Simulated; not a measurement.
# CH4, PBE: a self-consistent calculation at fixed positions

Program: an electronic-structure code (development build), plane waves with its own PAW datasets. The system is an isolated atom, molecule or cluster in a periodic box.

## Input

Lengths are in Å, energies in eV and positions fractional. Keys for the starting density, mixing and convergence are left out.

```yaml
crystal:
  lattice:
    - [10.933383, 0.0, 0.0]
    - [0.0, 10.763267, 0.0]
    - [0.0, 0.0, 10.971071]
  atoms:
    - { symbol: C, position: [0.497165039, 0.516365416, 0.483021537] }
    - { symbol: H, position: [0.42255744, 0.57076396, 0.463107064] }
    - { symbol: H, position: [0.57744256, 0.558680494, 0.472628998] }
    - { symbol: H, position: [0.496879036, 0.42923604, 0.421105844] }
    - { symbol: H, position: [0.487473502, 0.468867547, 0.578894156] }
kpoints:
  mp_grid: { grid: [1, 1, 1], shift: [0.0, 0.0, 0.0] }
magnetization:
  spin_polarized: false
scf:
  occupations: { method: gaussian, width: 0.0388 }
  lower_state_search: "off"
hamiltonian:
  pseudopotentials: { kind: paw }
  xc: pbe
basis:
  ecutwfc: 420
```

## Result

- Free energy: -315.2554 eV per cell, -63.0511 eV per atom (its zero depends on the PAW datasets)
- Energy extrapolated to zero smearing: -315.2554 eV per cell
- Valence electrons: 8
- k-points at the start of the run: 1
- Spin: not polarised

Electrons near each atom are the smooth valence density's integral over a sphere (radii in Å: C 1.06, H 0.66). The spheres may overlap, only waves up to 11 Å⁻¹ are summed, and the values aren't ionic charges.

| Atom | Electrons |
|---|---|
| C 1 | 4.62 |
| H 2 | 0.95 |
| H 3 | 1.00 |
| H 4 | 0.80 |
| H 5 | 0.78 |

Long-wave Fourier components of the smooth valence density, as its integral over the cell times exp(-iG·r), in electrons:

| h k l | d, Å | Re | Im |
|---|---|---|---|
| 0 0 1 | 10.971 | -7.42 | -0.79 |
| 1 0 0 | 10.933 | -7.50 | -0.16 |
| 0 1 0 | 10.763 | -7.42 | 0.55 |
| 1 0 1 | 7.744 | 6.94 | 0.87 |
| 1 0 -1 | 7.744 | 6.95 | -0.58 |
| 0 1 1 | 7.683 | 6.97 | 0.12 |
| 0 1 -1 | 7.683 | 6.81 | -1.28 |
| 1 1 0 | 7.670 | 6.97 | -0.32 |
| 1 -1 0 | 7.670 | 6.95 | 0.60 |
| 1 1 1 | 6.286 | -6.53 | -0.29 |
| 1 1 -1 | 6.286 | -6.42 | 1.02 |
| 1 -1 1 | 6.286 | -6.39 | -1.24 |
| 1 -1 -1 | 6.286 | -6.51 | 0.01 |
| 0 0 2 | 5.486 | 5.93 | 1.39 |

This state isn't known to be the ground state.
